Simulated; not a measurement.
# PrN, B3LYP: a self-consistent calculation at fixed positions

Program: an electronic-structure code (development build), plane waves with its own PAW datasets. The cell is a known structure type with other elements put in, at an estimated volume. It was generated, and needn't be a real material.

## Input

Lengths are in Å, energies in eV and positions fractional. Keys for the starting density, mixing and convergence are left out.

```yaml
crystal:
  lattice:
    - [0.0, 2.483579, 2.483579]
    - [2.483579, 0.0, 2.483579]
    - [2.483579, 2.483579, 0.0]
  atoms:
    - { symbol: Pr, position: [0.0, 0.0, 0.0], spin: 2.0 }
    - { symbol: "N", position: [0.5, 0.5, 0.5] }
kpoints:
  mp_grid: { grid: [4, 4, 4], shift: [0, 0, 0] }
magnetization:
  spin_polarized: true
scf:
  occupations: { method: fermi_dirac }
hamiltonian:
  pseudopotentials: { kind: paw }
  xc: b3lyp
basis:
  ecutwfc: 420
```

## Result

The hybrid ran on the mesh above. Its free energy and density were then corrected to a 6×6×6 mesh, by adding the change that a BLYP run showed between the two meshes.

- Free energy: -7337.2923 eV per cell, -3668.6462 eV per atom (its zero depends on the PAW datasets)
- Valence electrons: 18
- Spin: collinear
- Total spin moment of the cell: about 1.9 μB

Electrons near each atom are the smooth valence density's integral over a sphere (radii in Å: Pr 1.40, N 1.02). The spheres may overlap, only waves up to 11 Å⁻¹ are summed, and the values aren't ionic charges. The spin moments are the program's own, from other spheres that don't overlap.

| Atom | Electrons | Spin moment, μB |
|---|---|---|
| Pr 1 | 10.59 | 1.85 |
| N 2 | 4.93 | -0.10 |

Long-wave Fourier components of the smooth valence density, as its integral over the cell times exp(-iG·r), in electrons:

| h k l | d, Å | Re | Im |
|---|---|---|---|
| 0 0 1 | 2.868 | 1.83 | 0.00 |
| 0 1 0 | 2.868 | 1.86 | 0.00 |
| 1 0 0 | 2.868 | 1.83 | 0.00 |
| 1 1 1 | 2.868 | 1.83 | 0.00 |
| 0 1 1 | 2.484 | 7.09 | 0.00 |
| 1 0 1 | 2.484 | 7.10 | 0.00 |
| 1 1 0 | 2.484 | 7.11 | 0.00 |
| 0 1 -1 | 1.756 | 3.04 | 0.00 |
| 1 0 -1 | 1.756 | 3.00 | 0.00 |
| 1 1 2 | 1.756 | 3.00 | 0.00 |
| 1 2 1 | 1.756 | 3.02 | 0.00 |
| 1 -1 0 | 1.756 | 3.01 | 0.00 |
| 2 1 1 | 1.756 | 3.01 | 0.00 |
| 0 1 2 | 1.498 | -0.47 | 0.00 |

A later search on this cell and these settings reached a lower state, so the state above isn't the ground state. A hybrid can settle in a wrong state on a partly filled d or f shell, so these values are doubtful.
